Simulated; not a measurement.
# Bi16S12, a composed functional: a self-consistent calculation at fixed positions

Program: an electronic-structure code (development build), plane waves with its own PAW datasets. The cell is strained, with displaced atoms. It was generated, and needn't be a real material.

## Input

Lengths are in Å, energies in eV and positions fractional. Keys for the starting density, mixing and convergence are left out.

```yaml
crystal:
  lattice:
    - [6.169301, 3.561617, -0.006352]
    - [-4.107039, 7.113139, 0.003741]
    - [-0.014398, -2.37256, 12.97114]
  atoms:
    - { symbol: Bi, position: [0.071711, 0.10368, 0.417381] }
    - { symbol: Bi, position: [0.05007, 0.611096, 0.440514] }
    - { symbol: Bi, position: [0.546373, 0.864029, 0.440501] }
    - { symbol: Bi, position: [0.569334, 0.374199, 0.435833] }
    - { symbol: Bi, position: [0.41803, 0.615277, 0.584381] }
    - { symbol: Bi, position: [0.443421, 0.153187, 0.596189] }
    - { symbol: Bi, position: [0.91203, 0.398267, 0.581791] }
    - { symbol: Bi, position: [0.955088, 0.893584, 0.570368] }
    - { symbol: Bi, position: [0.133492, 0.207411, 0.855482] }
    - { symbol: Bi, position: [0.152374, 0.701073, 0.86119] }
    - { symbol: Bi, position: [0.623811, 0.945293, 0.867771] }
    - { symbol: Bi, position: [0.616411, 0.476269, 0.848355] }
    - { symbol: Bi, position: [0.353142, 0.544257, 0.15241] }
    - { symbol: Bi, position: [0.337207, 0.044093, 0.161508] }
    - { symbol: Bi, position: [0.853939, 0.274083, 0.136081] }
    - { symbol: Bi, position: [0.884971, 0.768453, 0.148126] }
    - { symbol: S, position: [0.013452, 0.004745, 0.001467] }
    - { symbol: S, position: [0.016552, 0.491531, 0.000626] }
    - { symbol: S, position: [0.484853, 0.737718, 0.990147] }
    - { symbol: S, position: [0.480762, 0.21455, 0.982249] }
    - { symbol: S, position: [0.19203, 0.308528, 0.281075] }
    - { symbol: S, position: [0.248, 0.841617, 0.284413] }
    - { symbol: S, position: [0.71788, 0.066859, 0.275557] }
    - { symbol: S, position: [0.712755, 0.579634, 0.278224] }
    - { symbol: S, position: [0.281362, 0.457902, 0.712258] }
    - { symbol: S, position: [0.268359, 0.926993, 0.728012] }
    - { symbol: S, position: [0.767828, 0.19047, 0.729286] }
    - { symbol: S, position: [0.796201, 0.662143, 0.724743] }
kpoints:
  mp_grid: { grid: [3, 3, 2], shift: [0.5, 0.0, 0.0] }
magnetization:
  spin_polarized: false
scf:
  occupations: { method: fermi_dirac }
  lower_state_search: "off"
hamiltonian:
  pseudopotentials: { kind: paw }
  xc:
    exchange: { pbe: { weight: 1.0, kappa: 0.864, mu: 0.2264 } }
    correlation: lda
basis:
  ecutwfc: 420
```

## Result

- Free energy: -211190.2565 eV per cell, -7542.5092 eV per atom (its zero depends on the PAW datasets)
- Energy extrapolated to zero smearing: -211190.0830 eV per cell
- Valence electrons: 312
- k-points at the start of the run: 10
- Spin: not polarised

Electrons near each atom are the smooth valence density's integral over a sphere (radii in Å: Bi 1.40, S 1.32). The spheres may overlap, only waves up to 11 Å⁻¹ are summed, and the values aren't ionic charges.

| Atom | Electrons |
|---|---|
| Bi 1 | 12.83 |
| Bi 2 | 12.95 |
| Bi 3 | 12.84 |
| Bi 4 | 12.91 |
| Bi 5 | 12.95 |
| Bi 6 | 12.83 |
| Bi 7 | 12.88 |
| Bi 8 | 12.90 |
| Bi 9 | 12.65 |
| Bi 10 | 12.67 |
| Bi 11 | 12.65 |
| Bi 12 | 12.65 |
| Bi 13 | 12.64 |
| Bi 14 | 12.69 |
| Bi 15 | 12.60 |
| Bi 16 | 12.64 |
| S 17 | 5.25 |
| S 18 | 5.27 |
| S 19 | 5.31 |
| S 20 | 5.27 |
| S 21 | 5.24 |
| S 22 | 5.30 |
| S 23 | 5.19 |
| S 24 | 5.21 |
| S 25 | 5.36 |
| S 26 | 5.25 |
| S 27 | 5.27 |
| S 28 | 5.27 |

Long-wave Fourier components of the smooth valence density, as its integral over the cell times exp(-iG·r), in electrons:

| h k l | d, Å | Re | Im |
|---|---|---|---|
| 0 0 1 | 12.971 | -17.6 | 4.71 |
| 0 1 0 | 8.114 | -3.74 | 1.81 |
| 0 1 -1 | 7.417 | 3.63 | 6.79 |
| 1 0 0 | 7.093 | 0.28 | -7.97 |
| 0 0 2 | 6.486 | 16.0 | -2.46 |
| 1 0 -1 | 6.482 | 1.68 | 4.13 |
| 0 1 1 | 6.443 | 3.59 | -5.94 |
| 1 0 1 | 5.993 | 0.08 | -9.09 |
| 0 1 -2 | 5.500 | 2.42 | -2.66 |
| 1 -1 0 | 5.379 | -1.01 | -5.18 |
| 1 1 0 | 5.302 | 6.13 | -4.11 |
| 1 1 -1 | 5.231 | 0.16 | -2.98 |
| 1 -1 1 | 5.027 | -1.58 | 5.52 |
| 1 0 -2 | 5.024 | 2.36 | 7.49 |

This state isn't known to be the ground state.
